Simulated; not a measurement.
# RuNaO2, RPBE with spin-orbit coupling: a self-consistent calculation at fixed positions

Program: an electronic-structure code (development build), plane waves with its own PAW datasets. The cell is strained, with displaced atoms. It was generated, and needn't be a real material.

## Input

Lengths are in Å, energies in eV and positions fractional. Keys for the starting density, mixing and convergence are left out.

```yaml
crystal:
  lattice:
    - [1.544398, 2.624502, 0.000411]
    - [-1.522347, 2.611771, -0.051672]
    - [0.087513, -1.799326, 5.56783]
  atoms:
    - { symbol: Ru, position: [0.511737, 0.48141, 0.506173] }
    - { symbol: Na, position: [0.89631, 0.993175, 0.980895] }
    - { symbol: O, position: [0.217068, 0.181923, 0.665031] }
    - { symbol: O, position: [0.791599, 0.776156, 0.329909] }
kpoints:
  mp_grid: { grid: [7, 7, 3], shift: [0.5, 0.0, 0.5] }
magnetization:
  noncollinear: true
  spin_orbit: true
scf:
  occupations: { method: fermi_dirac }
hamiltonian:
  pseudopotentials: { kind: paw_fr }
  xc: rpbe
basis:
  ecutwfc: 420
```

## Result

- Free energy: -8513.3524 eV per cell, -2128.3381 eV per atom (its zero depends on the PAW datasets)
- Energy extrapolated to zero smearing: -8513.2973 eV per cell
- Valence electrons: 37
- k-points at the start of the run: 74
- Spin: spinor wavefunctions, with every site's spin moment under 0.01 μB

Electrons near each atom are the smooth valence density's integral over a sphere (radii in Å: Ru 1.40, Na 1.40, O 0.95). The spheres may overlap, only waves up to 11 Å⁻¹ are summed, and the values aren't ionic charges.

| Atom | Electrons |
|---|---|
| Ru 1 | 16.07 |
| Na 2 | 8.35 |
| O 3 | 5.84 |
| O 4 | 5.77 |

Long-wave Fourier components of the smooth valence density, as the integral over the cell of the density times exp(-iG·r), in electrons:

| h k l | d, Å | Re | Im |
|---|---|---|---|
| 0 0 1 | 5.548 | -11.2 | 1.39 |
| 0 0 2 | 2.774 | 10.6 | 0.69 |
| 1 0 0 | 2.630 | -1.60 | 4.42 |
| 1 1 -1 | 2.594 | -3.20 | 2.71 |
| 0 1 0 | 2.587 | 0.24 | -0.39 |
| 0 1 -1 | 2.541 | 6.57 | -0.09 |
| 1 0 -1 | 2.516 | 5.86 | 3.19 |
| 1 1 0 | 2.483 | 5.97 | 3.55 |
| 1 0 1 | 2.259 | 16.3 | 3.19 |
| 1 1 -2 | 2.236 | 18.1 | 3.82 |
| 0 1 1 | 2.188 | 16.9 | 2.12 |
| 0 1 -2 | 2.107 | 3.45 | -1.90 |
| 1 0 -2 | 2.056 | 3.29 | 1.90 |
| 1 1 1 | 2.038 | 2.97 | 4.55 |

This state isn't known to be the ground state.
